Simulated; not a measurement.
# LaFeO2, a composed functional: a self-consistent calculation at fixed positions

Program: an electronic-structure code (development build), plane waves with its own PAW datasets. The cell is a known structure type with other elements put in, then strained and with its atoms displaced. It was generated, and needn't be a real material.

## Input

Lengths are in Å, energies in eV and positions fractional. Keys for the starting density, mixing and convergence are left out.

```yaml
crystal:
  lattice:
    - [4.004451, 0.056243, 0.039418]
    - [0.056243, 4.184652, -0.08304]
    - [0.033983, -0.07159, 3.450403]
  atoms:
    - { symbol: La, position: [0.51414, 0.48723, 0.539345] }
    - { symbol: Fe, position: [0.983539, 0.008126, 0.067038], spin: 4.0 }
    - { symbol: O, position: [0.451647, 0.957307, 0.078244] }
    - { symbol: O, position: [0.99718, 0.513147, 0.008971] }
kpoints:
  mp_grid: { grid: [3, 3, 3], shift: [0, 0, 0] }
magnetization:
  spin_polarized: true
scf:
  occupations: { method: fermi_dirac }
hamiltonian:
  pseudopotentials: { kind: paw }
  xc:
    exchange: pbe
    correlation: pbe
    exx: { coeff: 0.351, omega: 0.282 }
basis:
  ecutwfc: 420
```

## Result

The hybrid ran on the mesh above. Its free energy and density were then corrected to a 5×4×5 mesh, by adding the change that a PBE run showed between the two meshes.

- Free energy: -11873.5069 eV per cell, -2968.3767 eV per atom (its zero depends on the PAW datasets)
- Valence electrons: 39
- k-points at the start of the run: 14
- Spin: collinear
- Total spin moment of the cell: about 3.5 μB

Electrons near each atom are the smooth valence density's integral over a sphere (radii in Å: La 1.40, Fe 1.40, O 0.95). The spheres may overlap, only waves up to 11 Å⁻¹ are summed, and the values aren't ionic charges. The spin moments are the program's own, from other spheres that don't overlap.

| Atom | Electrons | Spin moment, μB |
|---|---|---|
| La 1 | 8.10 | -0.07 |
| Fe 2 | 15.67 | 3.15 |
| O 3 | 5.75 | 0.07 |
| O 4 | 5.73 | 0.02 |

Long-wave Fourier components of the smooth valence density, as its integral over the cell times exp(-iG·r), in electrons:

| h k l | d, Å | Re | Im |
|---|---|---|---|
| 0 1 0 | 4.181 | 6.82 | 0.68 |
| 1 0 0 | 4.003 | 7.36 | 0.44 |
| 0 0 1 | 3.448 | 15.5 | -6.35 |
| 1 1 0 | 2.933 | 6.82 | -1.59 |
| 1 -1 0 | 2.852 | 5.70 | 0.55 |
| 0 1 -1 | 2.715 | 11.9 | 7.99 |
| 1 0 1 | 2.639 | 13.0 | -3.74 |
| 0 1 1 | 2.608 | 12.1 | -5.56 |
| 1 0 -1 | 2.586 | 13.1 | 3.00 |
| 1 1 -1 | 2.249 | 0.99 | 0.67 |
| 1 -1 1 | 2.245 | 0.40 | -0.24 |
| 1 1 1 | 2.219 | -0.28 | -2.74 |
| 1 -1 -1 | 2.153 | -0.49 | 2.54 |
| 0 2 0 | 2.090 | 16.3 | 0.48 |

This state isn't known to be the ground state.
